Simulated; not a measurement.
# Sr2O6NH3, a composed functional: a self-consistent calculation at fixed positions

Program: an electronic-structure code (development build), plane waves with its own PAW datasets. The cell is strained, with displaced atoms. It was generated, and needn't be a real material.

## Input

Lengths are in Å, energies in eV and positions fractional. Keys for the starting density, mixing and convergence are left out.

```yaml
crystal:
  lattice:
    - [3.495056, 5.793565, -0.158218]
    - [-3.112156, 5.572497, -0.05648]
    - [-0.054823, -0.066796, 3.515961]
  atoms:
    - { symbol: Sr, position: [0.673024, 0.673626, 0.991] }
    - { symbol: Sr, position: [0.325664, 0.341858, 0.007107] }
    - { symbol: O, position: [0.994105, 0.196492, 0.991593] }
    - { symbol: O, position: [0.19606, 0.803078, 0.002061] }
    - { symbol: O, position: [0.810565, 0.996398, 0.002314] }
    - { symbol: "N", position: [0.002689, 0.002336, 0.018074] }
    - { symbol: O, position: [0.455066, 0.997569, 0.511439] }
    - { symbol: O, position: [0.003431, 0.549484, 0.501033] }
    - { symbol: O, position: [0.546217, 0.454573, 0.511356] }
    - { symbol: H, position: [0.301305, 0.999085, 0.492854] }
    - { symbol: H, position: [0.98672, 0.712404, 0.49402] }
    - { symbol: H, position: [0.695095, 0.308485, 0.517115] }
kpoints:
  mp_grid: { grid: [3, 3, 5], shift: [0.0, 0.0, 0.5] }
magnetization:
  spin_polarized: false
scf:
  occupations: { method: fermi_dirac, width: 0.0103 }
  lower_state_search: "off"
hamiltonian:
  pseudopotentials: { kind: paw }
  xc:
    exchange: { pbe: { weight: 1.0, kappa: 1.279, mu: 0.25 } }
    correlation: lyp
basis:
  ecutwfc: 420
```

## Result

- Free energy: -11007.0553 eV per cell, -917.2546 eV per atom (its zero depends on the PAW datasets)
- Energy extrapolated to zero smearing: -11007.0553 eV per cell
- Valence electrons: 64
- k-points at the start of the run: 23
- Spin: not polarised

Electrons near each atom are the smooth valence density's integral over a sphere (radii in Å: Sr 1.40, O 0.95, N 1.02, H 0.66). The spheres may overlap, only waves up to 11 Å⁻¹ are summed, and the values aren't ionic charges.

| Atom | Electrons |
|---|---|
| Sr 1 | 8.08 |
| Sr 2 | 8.07 |
| O 3 | 6.07 |
| O 4 | 5.90 |
| O 5 | 5.87 |
| N 6 | 6.52 |
| O 7 | 5.81 |
| O 8 | 5.85 |
| O 9 | 5.85 |
| H 10 | 0.92 |
| H 11 | 1.02 |
| H 12 | 1.06 |

Long-wave Fourier components of the smooth valence density, as its integral over the cell times exp(-iG·r), in electrons:

| h k l | d, Å | Re | Im |
|---|---|---|---|
| 1 0 0 | 5.872 | 1.44 | 0.02 |
| 1 1 0 | 5.671 | 0.60 | 0.48 |
| 0 1 0 | 5.543 | 0.67 | 0.73 |
| 0 0 1 | 3.513 | 12.0 | 0.56 |
| 2 1 0 | 3.378 | 7.59 | 1.16 |
| 1 -1 0 | 3.297 | 7.02 | -0.47 |
| 1 2 0 | 3.190 | 6.39 | -2.39 |
| 1 0 -1 | 3.076 | 10.8 | 0.88 |
| 1 1 -1 | 3.036 | 8.77 | 0.39 |
| 0 1 1 | 2.976 | 9.56 | -0.31 |
| 0 1 -1 | 2.958 | 9.49 | 0.47 |
| 1 0 1 | 2.957 | 9.66 | -0.74 |
| 1 1 1 | 2.939 | 10.2 | -0.25 |
| 2 0 0 | 2.936 | 7.15 | 0.27 |

This state isn't known to be the ground state.
